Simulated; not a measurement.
# O6Ti2Rh2, PBE: a self-consistent calculation at fixed positions

Program: an electronic-structure code (development build), plane waves with its own PAW datasets. The cell is a known structure type with other elements put in, then strained and with its atoms displaced. It was generated, and needn't be a real material.

## Input

Lengths are in Å, energies in eV and positions fractional. Keys for the starting density, mixing and convergence are left out.

```yaml
crystal:
  lattice:
    - [2.345103, -4.475334, 0.014741]
    - [-0.023391, 2.845602, -4.320051]
    - [5.479288, -0.010508, 0.023494]
  atoms:
    - { symbol: O, position: [0.795928, 0.718988, 0.759922] }
    - { symbol: O, position: [0.51281, 0.026136, 0.708133] }
    - { symbol: O, position: [0.160816, 0.412136, 0.763366] }
    - { symbol: O, position: [0.174619, 0.210738, 0.245043] }
    - { symbol: O, position: [0.502927, 0.942485, 0.266769] }
    - { symbol: O, position: [0.765821, 0.55597, 0.317152] }
    - { symbol: Ti, position: [0.68219, 0.847104, 0.443128] }
    - { symbol: Ti, position: [0.271213, 0.116459, 0.540045] }
    - { symbol: Rh, position: [0.348142, 0.697913, 0.013343] }
    - { symbol: Rh, position: [0.67897, 0.356823, 0.943756] }
kpoints:
  mp_grid: { grid: [5, 4, 4], shift: [0.5, 0.0, 0.0] }
magnetization:
  spin_polarized: false
scf:
  occupations: { method: cold, width: 0.1175 }
  lower_state_search: "off"
hamiltonian:
  pseudopotentials: { kind: paw }
  xc: pbe
basis:
  ecutwfc: 420
```

## Result

- Free energy: -21210.5282 eV per cell, -2121.0528 eV per atom (its zero depends on the PAW datasets)
- Energy extrapolated to zero smearing: -21210.5288 eV per cell
- Valence electrons: 94
- k-points at the start of the run: 42
- Spin: not polarised

Electrons near each atom are the smooth valence density's integral over a sphere (radii in Å: O 0.95, Ti 1.40, Rh 1.40). The spheres may overlap, only waves up to 11 Å⁻¹ are summed, and the values aren't ionic charges.

| Atom | Electrons |
|---|---|
| O 1 | 5.84 |
| O 2 | 5.82 |
| O 3 | 5.67 |
| O 4 | 5.74 |
| O 5 | 5.82 |
| O 6 | 5.71 |
| Ti 7 | 12.58 |
| Ti 8 | 11.62 |
| Rh 9 | 16.58 |
| Rh 10 | 16.78 |

Long-wave Fourier components of the smooth valence density, as its integral over the cell times exp(-iG·r), in electrons:

| h k l | d, Å | Re | Im |
|---|---|---|---|
| 0 0 1 | 4.647 | 5.49 | 2.87 |
| 0 1 0 | 4.317 | 0.25 | 3.59 |
| 1 0 1 | 4.188 | -6.85 | 0.11 |
| 1 -1 0 | 4.186 | -2.98 | -0.45 |
| 1 -1 1 | 3.760 | -14.0 | -1.78 |
| 0 1 1 | 3.740 | -16.8 | -3.67 |
| 1 0 0 | 3.731 | -20.1 | 2.00 |
| 0 1 -1 | 2.790 | -21.8 | 4.34 |
| 1 0 2 | 2.723 | -26.8 | -3.54 |
| 1 -1 -1 | 2.711 | -19.0 | 4.25 |
| 1 -2 0 | 2.585 | 16.9 | 6.23 |
| 1 1 1 | 2.576 | 20.9 | 0.23 |
| 2 -1 1 | 2.526 | 18.4 | 5.60 |
| 1 -1 2 | 2.377 | -1.17 | -0.07 |

This state isn't known to be the ground state.
